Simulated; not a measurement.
# Cr4Sb3, r2SCAN: a self-consistent calculation at fixed positions

Program: an electronic-structure code (development build), plane waves with its own PAW datasets. The cell is a crystal's, with a point defect. It was generated, and needn't be a real material.

## Input

Lengths are in Å, energies in eV and positions fractional. Keys for the starting density, mixing and convergence are left out.

```yaml
crystal:
  lattice:
    - [2.063799, 3.595701, -5.497506]
    - [-2.043173, 3.581765, -0.001326]
    - [2.053809, 3.585878, 5.487309]
  atoms:
    - { symbol: Cr, position: [0.000618, 0.011908, 0.994219] }
    - { symbol: Cr, position: [0.497487, 0.001786, 0.485349] }
    - { symbol: Cr, position: [0.255171, 0.998332, 0.760926] }
    - { symbol: Cr, position: [0.752892, 0.976992, 0.259801] }
    - { symbol: Sb, position: [0.537376, 0.329473, 0.803321] }
    - { symbol: Sb, position: [0.45986, 0.676665, 0.215267] }
    - { symbol: Sb, position: [0.960576, 0.662248, 0.712486] }
kpoints:
  mp_grid: { grid: [3, 5, 3], shift: [0.5, 0.5, 0.0] }
magnetization:
  spin_polarized: false
scf:
  occupations: { method: gaussian, width: 0.0674 }
  lower_state_search: "off"
hamiltonian:
  pseudopotentials: { kind: paw }
  xc: r2scan
basis:
  ecutwfc: 500
```

## Result

- Free energy: -33019.2175 eV per cell, -4717.0311 eV per atom (its zero depends on the PAW datasets)
- Energy extrapolated to zero smearing: -33019.1988 eV per cell
- Valence electrons: 101
- k-points at the start of the run: 23
- Spin: not polarised

Electrons near each atom are the smooth valence density's integral over a sphere (radii in Å: Cr 1.40, Sb 1.40). The spheres may overlap, only waves up to 11 Å⁻¹ are summed, and the values aren't ionic charges.

| Atom | Electrons |
|---|---|
| Cr 1 | 13.10 |
| Cr 2 | 13.19 |
| Cr 3 | 13.24 |
| Cr 4 | 13.11 |
| Sb 5 | 13.21 |
| Sb 6 | 13.27 |
| Sb 7 | 13.25 |

Long-wave Fourier components of the smooth valence density, as its integral over the cell times exp(-iG·r), in electrons:

| h k l | d, Å | Re | Im |
|---|---|---|---|
| 1 0 0 | 5.990 | -12.7 | 2.70 |
| 0 0 1 | 5.977 | 4.15 | 11.4 |
| 1 0 -1 | 5.492 | -0.70 | -15.0 |
| 1 1 0 | 3.861 | 4.76 | 6.22 |
| 0 1 1 | 3.860 | 9.40 | -9.95 |
| 1 1 1 | 3.586 | 25.3 | -7.65 |
| 1 0 1 | 3.567 | 26.6 | 9.03 |
| 0 1 0 | 3.554 | 26.6 | 9.47 |
| 2 0 -1 | 3.261 | -1.28 | -9.28 |
| 1 0 -2 | 3.254 | 8.79 | 5.29 |
| 2 1 0 | 3.005 | -22.2 | 3.24 |
| 0 1 2 | 3.000 | 22.5 | -3.93 |
| 2 0 0 | 2.995 | 23.4 | 5.54 |
| 0 0 2 | 2.988 | -22.8 | 2.73 |

This state isn't known to be the ground state.
